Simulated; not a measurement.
# Li2Rh2Sn8, r2SCAN: a self-consistent calculation at fixed positions

Program: an electronic-structure code (development build), plane waves with its own PAW datasets. The cell is strained, with displaced atoms. It was generated, and needn't be a real material.

## Input

Lengths are in Å, energies in eV and positions fractional. Keys for the starting density, mixing and convergence are left out.

```yaml
crystal:
  lattice:
    - [-0.01141, 6.500812, 0.014212]
    - [6.490226, -0.01141, 0.00475]
    - [3.235311, 3.232442, -5.57796]
  atoms:
    - { symbol: Li, position: [0.960607, 0.051085, 0.001587] }
    - { symbol: Li, position: [0.513452, 0.533798, 0.007744] }
    - { symbol: Rh, position: [0.277069, 0.304785, 0.508485] }
    - { symbol: Rh, position: [0.748451, 0.768087, 0.531055] }
    - { symbol: Sn, position: [0.71364, 0.49994, 0.278569] }
    - { symbol: Sn, position: [0.540015, 0.016349, 0.309141] }
    - { symbol: Sn, position: [0.021289, 0.210426, 0.316662] }
    - { symbol: Sn, position: [0.214196, 0.719173, 0.272135] }
    - { symbol: Sn, position: [0.770312, 0.299709, 0.717106] }
    - { symbol: Sn, position: [0.960786, 0.79192, 0.75523] }
    - { symbol: Sn, position: [0.469856, 0.996379, 0.724347] }
    - { symbol: Sn, position: [0.26962, 0.474895, 0.732023] }
kpoints:
  mp_grid: { grid: [3, 3, 3], shift: [0.5, 0.0, 0.5] }
magnetization:
  spin_polarized: false
scf:
  occupations: { method: cold, width: 0.0785 }
  lower_state_search: "off"
hamiltonian:
  pseudopotentials: { kind: paw }
  xc: r2scan
basis:
  ecutwfc: 500
```

## Result

- Free energy: -61550.7812 eV per cell, -5129.2318 eV per atom (its zero depends on the PAW datasets)
- Energy extrapolated to zero smearing: -61550.7813 eV per cell
- Valence electrons: 152
- k-points at the start of the run: 14
- Spin: not polarised

Electrons near each atom are the smooth valence density's integral over a sphere (radii in Å: Li 1.40, Rh 1.40, Sn 1.40). The spheres may overlap, only waves up to 11 Å⁻¹ are summed, and the values aren't ionic charges.

| Atom | Electrons |
|---|---|
| Li 1 | 2.91 |
| Li 2 | 2.94 |
| Rh 3 | 16.73 |
| Rh 4 | 16.50 |
| Sn 5 | 12.44 |
| Sn 6 | 12.40 |
| Sn 7 | 12.38 |
| Sn 8 | 12.31 |
| Sn 9 | 12.37 |
| Sn 10 | 12.37 |
| Sn 11 | 12.48 |
| Sn 12 | 12.50 |

Long-wave Fourier components of the smooth valence density, as its integral over the cell times exp(-iG·r), in electrons:

| h k l | d, Å | Re | Im |
|---|---|---|---|
| 1 0 0 | 5.630 | -2.61 | 3.02 |
| 0 1 0 | 5.616 | -3.25 | -1.94 |
| 0 1 1 | 5.609 | -0.48 | 5.44 |
| 1 0 1 | 5.608 | 2.78 | -0.69 |
| 0 0 1 | 5.587 | -42.1 | 5.14 |
| 1 -1 0 | 4.601 | 3.72 | 3.62 |
| 1 1 1 | 4.585 | 3.50 | -12.7 |
| 1 -1 -1 | 3.555 | -16.2 | -9.76 |
| 1 1 0 | 3.552 | -16.7 | 7.95 |
| 1 -1 1 | 3.548 | -12.1 | -0.73 |
| 1 1 2 | 3.537 | -13.9 | 5.35 |
| 2 0 1 | 3.250 | -1.53 | -3.67 |
| 0 2 1 | 3.245 | -0.40 | -12.3 |
| 1 0 -1 | 3.238 | 4.27 | -0.37 |

This state isn't known to be the ground state.
